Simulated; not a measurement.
# H4O4Pb4Br4, RPBE: a self-consistent calculation at fixed positions

Program: an electronic-structure code (development build), plane waves with its own PAW datasets. The cell is a known structure type with other elements put in, at an estimated volume, with no exact symmetry. It was generated, and needn't be a real material.

## Input

Lengths are in Å, energies in eV and positions fractional. Keys for the starting density, mixing and convergence are left out.

```yaml
crystal:
  lattice:
    - [7.7237067, -0.25167486, -0.13648696]
    - [-0.13921255, 3.9568041, -0.04368635]
    - [-0.18506522, -0.10708697, 10.58755217]
  atoms:
    - { symbol: H, position: [0.298683, 0.253955, 0.375658] }
    - { symbol: H, position: [0.196112, 0.721356, 0.890871] }
    - { symbol: H, position: [0.799807, 0.248138, 0.123772] }
    - { symbol: H, position: [0.695434, 0.74615, 0.616343] }
    - { symbol: O, position: [0.369803, 0.249809, 0.458682] }
    - { symbol: O, position: [0.122201, 0.735603, 0.958548] }
    - { symbol: O, position: [0.875232, 0.235376, 0.038007] }
    - { symbol: O, position: [0.629341, 0.73928, 0.536299] }
    - { symbol: Pb, position: [0.192688, 0.244167, 0.090002] }
    - { symbol: Pb, position: [0.302472, 0.737608, 0.580618] }
    - { symbol: Pb, position: [0.690497, 0.257756, 0.416229] }
    - { symbol: Pb, position: [0.807198, 0.770258, 0.920879] }
    - { symbol: Br, position: [0.054853, 0.743908, 0.319656] }
    - { symbol: Br, position: [0.440412, 0.25616, 0.820307] }
    - { symbol: Br, position: [0.558499, 0.741884, 0.17688] }
    - { symbol: Br, position: [0.939853, 0.259883, 0.680712] }
kpoints:
  mp_grid: { grid: [3, 5, 2], shift: [0.0, 0.5, 0.5] }
magnetization:
  spin_polarized: false
scf:
  occupations: { method: fermi_dirac, width: 0.012 }
  lower_state_search: "off"
hamiltonian:
  pseudopotentials: { kind: paw }
  xc: rpbe
basis:
  ecutwfc: 420
```

## Result

- Free energy: -61191.5576 eV per cell, -3824.4723 eV per atom (its zero depends on the PAW datasets)
- Energy extrapolated to zero smearing: -61191.5576 eV per cell
- Valence electrons: 112
- k-points at the start of the run: 15
- Spin: not polarised

Electrons near each atom are the smooth valence density's integral over a sphere (radii in Å: H 0.66, O 0.95, Pb 1.40, Br 1.40). The spheres may overlap, only waves up to 11 Å⁻¹ are summed, and the values aren't ionic charges.

| Atom | Electrons |
|---|---|
| H 1 | 0.93 |
| H 2 | 1.14 |
| H 3 | 0.77 |
| H 4 | 1.04 |
| O 5 | 5.77 |
| O 6 | 5.85 |
| O 7 | 5.73 |
| O 8 | 5.81 |
| Pb 9 | 11.77 |
| Pb 10 | 11.77 |
| Pb 11 | 11.80 |
| Pb 12 | 11.83 |
| Br 13 | 6.07 |
| Br 14 | 6.06 |
| Br 15 | 6.07 |
| Br 16 | 6.06 |

Long-wave Fourier components of the smooth valence density, as its integral over the cell times exp(-iG·r), in electrons:

| h k l | d, Å | Re | Im |
|---|---|---|---|
| 0 0 1 | 10.581 | -0.04 | -1.05 |
| 1 0 0 | 7.706 | 0.54 | 0.02 |
| 1 0 -1 | 6.340 | 21.2 | 0.39 |
| 1 0 1 | 6.124 | 20.6 | 0.76 |
| 0 0 2 | 5.290 | 28.0 | -0.06 |
| 1 0 -2 | 4.437 | 17.3 | 1.36 |
| 1 0 2 | 4.290 | -17.2 | 0.34 |
| 0 1 0 | 3.949 | -0.97 | -0.07 |
| 2 0 0 | 3.853 | -17.8 | -0.48 |
| 0 1 -1 | 3.728 | 12.5 | 0.42 |
| 0 1 1 | 3.673 | -7.53 | 0.02 |
| 2 0 -1 | 3.663 | 16.2 | 0.34 |
| 1 -1 0 | 3.616 | 1.33 | 0.97 |
| 2 0 1 | 3.579 | -13.7 | 0.81 |

This state isn't known to be the ground state.
